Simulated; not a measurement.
# ZrC3H9, a composed functional: a self-consistent calculation at fixed positions

Program: an electronic-structure code (development build), plane waves with its own PAW datasets. The system is an isolated atom, molecule or cluster in a periodic box.

## Input

Lengths are in Å, energies in eV and positions fractional. Keys for the starting density, mixing and convergence are left out.

```yaml
crystal:
  lattice:
    - [15.652742, 0.0, 0.0]
    - [0.0, 15.652742, 0.0]
    - [0.0, 0.0, 15.652742]
  atoms:
    - { symbol: Zr, position: [0.5, 0.5, 0.5] }
    - { symbol: C, position: [0.646372825, 0.5, 0.560132417] }
    - { symbol: H, position: [0.642649563, 0.5, 0.629669172] }
    - { symbol: H, position: [0.680118739, 0.443071476, 0.53846264] }
    - { symbol: H, position: [0.680118739, 0.556928524, 0.53846264] }
    - { symbol: C, position: [0.426813587, 0.626762585, 0.560132417] }
    - { symbol: H, position: [0.428675219, 0.623538145, 0.629669172] }
    - { symbol: H, position: [0.459242178, 0.684451666, 0.53846264] }
    - { symbol: H, position: [0.360639082, 0.627523142, 0.53846264] }
    - { symbol: C, position: [0.426813587, 0.373237415, 0.560132417] }
    - { symbol: H, position: [0.428675219, 0.376461855, 0.629669172] }
    - { symbol: H, position: [0.360639082, 0.372476858, 0.53846264] }
    - { symbol: H, position: [0.459242178, 0.315548334, 0.53846264] }
kpoints:
  mp_grid: { grid: [1, 1, 1], shift: [0.0, 0.0, 0.0] }
magnetization:
  spin_polarized: false
scf:
  occupations: { method: gaussian, width: 0.1748 }
  lower_state_search: "off"
hamiltonian:
  pseudopotentials: { kind: paw }
  xc: { exchange: r2scan, correlation: pbe }
basis:
  ecutwfc: 500
```

## Result

- Free energy: -5092.2461 eV per cell, -391.7112 eV per atom (its zero depends on the PAW datasets)
- Energy extrapolated to zero smearing: -5092.1968 eV per cell
- Valence electrons: 33
- k-points at the start of the run: 1
- Spin: not polarised

Electrons near each atom are the smooth valence density's integral over a sphere (radii in Å: Zr 1.40, C 1.06, H 0.66). The spheres may overlap, only waves up to 11 Å⁻¹ are summed, and the values aren't ionic charges.

| Atom | Electrons |
|---|---|
| Zr 1 | 9.72 |
| C 2 | 4.38 |
| H 3 | 0.87 |
| H 4 | 0.87 |
| H 5 | 0.87 |
| C 6 | 4.38 |
| H 7 | 0.87 |
| H 8 | 0.87 |
| H 9 | 0.87 |
| C 10 | 4.38 |
| H 11 | 0.87 |
| H 12 | 0.87 |
| H 13 | 0.87 |

Long-wave Fourier components of the smooth valence density, as its integral over the cell times exp(-iG·r), in electrons:

| h k l | d, Å | Re | Im |
|---|---|---|---|
| 0 0 1 | 15.653 | -30.3 | 8.04 |
| 0 1 0 | 15.653 | -27.4 | 0.00 |
| 1 0 0 | 15.653 | -27.4 | -0.70 |
| 0 1 1 | 11.068 | 25.2 | -6.16 |
| 0 1 -1 | 11.068 | 25.2 | 6.16 |
| 1 0 1 | 11.068 | 25.5 | -5.53 |
| 1 0 -1 | 11.068 | 25.0 | 6.78 |
| 1 1 0 | 11.068 | 22.6 | -1.28 |
| 1 -1 0 | 11.068 | 22.6 | -1.28 |
| 1 1 1 | 9.037 | -20.4 | 5.69 |
| 1 1 -1 | 9.037 | -21.3 | -3.39 |
| 1 -1 1 | 9.037 | -20.4 | 5.69 |
| 1 -1 -1 | 9.037 | -21.3 | -3.39 |
| 0 0 2 | 7.826 | 23.4 | -13.4 |

This state isn't known to be the ground state.
